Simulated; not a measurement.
# Hg4Br4S4Cu4, r2SCAN: a self-consistent calculation at fixed positions

Program: an electronic-structure code (development build), plane waves with its own PAW datasets. The cell matches entry 1535021 of the Crystallography Open Database, at 1.025 times its volume per atom.

## Input

Lengths are in Å, energies in eV and positions fractional. Keys for the starting density, mixing and convergence are left out.

```yaml
crystal:
  lattice:
    - [10.092921, 0.0, 0.0]
    - [0.0, 9.260819, 0.0]
    - [0.0, 0.0, 4.172713]
  atoms:
    - { symbol: Hg, position: [0.25, 0.22347, 0.5] }
    - { symbol: Hg, position: [0.75, 0.77653, 0.5] }
    - { symbol: Br, position: [0.25, 0.9779, 0.0] }
    - { symbol: Br, position: [0.75, 0.0221, 0.0] }
    - { symbol: Hg, position: [0.5, 0.5, 0.5] }
    - { symbol: Hg, position: [0.0, 0.5, 0.5] }
    - { symbol: S, position: [0.4852, 0.2428, 0.5] }
    - { symbol: S, position: [0.5148, 0.7572, 0.5] }
    - { symbol: S, position: [0.9852, 0.7572, 0.5] }
    - { symbol: S, position: [0.0148, 0.2428, 0.5] }
    - { symbol: Br, position: [0.25, 0.5371, 0.0] }
    - { symbol: Br, position: [0.75, 0.4629, 0.0] }
    - { symbol: Cu, position: [0.5758, 0.2064, 0.0] }
    - { symbol: Cu, position: [0.4242, 0.7936, 0.0] }
    - { symbol: Cu, position: [0.0758, 0.7936, 0.0] }
    - { symbol: Cu, position: [0.9242, 0.2064, 0.0] }
kpoints:
  mp_grid: { grid: [2, 2, 4], shift: [0.5, 0.0, 0.0] }
magnetization:
  spin_polarized: false
scf:
  occupations: { method: cold, width: 0.0486 }
  lower_state_search: "off"
hamiltonian:
  pseudopotentials: { kind: paw }
  xc: r2scan
basis:
  ecutwfc: 500
```

## Result

- Free energy: -96636.8549 eV per cell, -6039.8034 eV per atom (its zero depends on the PAW datasets)
- Energy extrapolated to zero smearing: -96636.8549 eV per cell
- Valence electrons: 208
- k-points at the start of the run: 6
- Spin: not polarised

Electrons near each atom are the smooth valence density's integral over a sphere (radii in Å: Hg 1.40, Br 1.40, S 1.32, Cu 1.40). The spheres may overlap, only waves up to 11 Å⁻¹ are summed, and the values aren't ionic charges.

| Atom | Electrons |
|---|---|
| Hg 1 | 18.64 |
| Hg 2 | 18.64 |
| Br 3 | 6.16 |
| Br 4 | 6.16 |
| Hg 5 | 18.59 |
| Hg 6 | 18.59 |
| S 7 | 5.48 |
| S 8 | 5.48 |
| S 9 | 5.48 |
| S 10 | 5.48 |
| Br 11 | 6.05 |
| Br 12 | 6.05 |
| Cu 13 | 18.46 |
| Cu 14 | 18.46 |
| Cu 15 | 18.46 |
| Cu 16 | 18.46 |

Long-wave Fourier components of the smooth valence density, as the integral over the cell of the density times exp(-iG·r), in electrons:

| h k l | d, Å | Re | Im |
|---|---|---|---|
| 0 1 0 | 9.261 | -10.4 | 0.00 |
| 1 1 0 | 6.824 | -1.37 | 0.00 |
| 1 -1 0 | 6.824 | 1.37 | 0.00 |
| 2 0 0 | 5.046 | 36.4 | 0.00 |
| 0 2 0 | 4.630 | -54.2 | 0.00 |
| 2 1 0 | 4.431 | -25.7 | 0.00 |
| 2 -1 0 | 4.431 | -25.7 | 0.00 |
| 1 2 0 | 4.209 | 3.90 | 0.00 |
| 1 -2 0 | 4.209 | -3.90 | 0.00 |
| 0 0 1 | 4.173 | 6.21 | 0.00 |
| 0 1 1 | 3.804 | 41.1 | 0.00 |
| 0 1 -1 | 3.804 | 41.1 | 0.00 |
| 1 1 1 | 3.560 | 59.3 | 0.00 |
| 1 1 -1 | 3.560 | 59.3 | 0.00 |

This state isn't known to be the ground state.
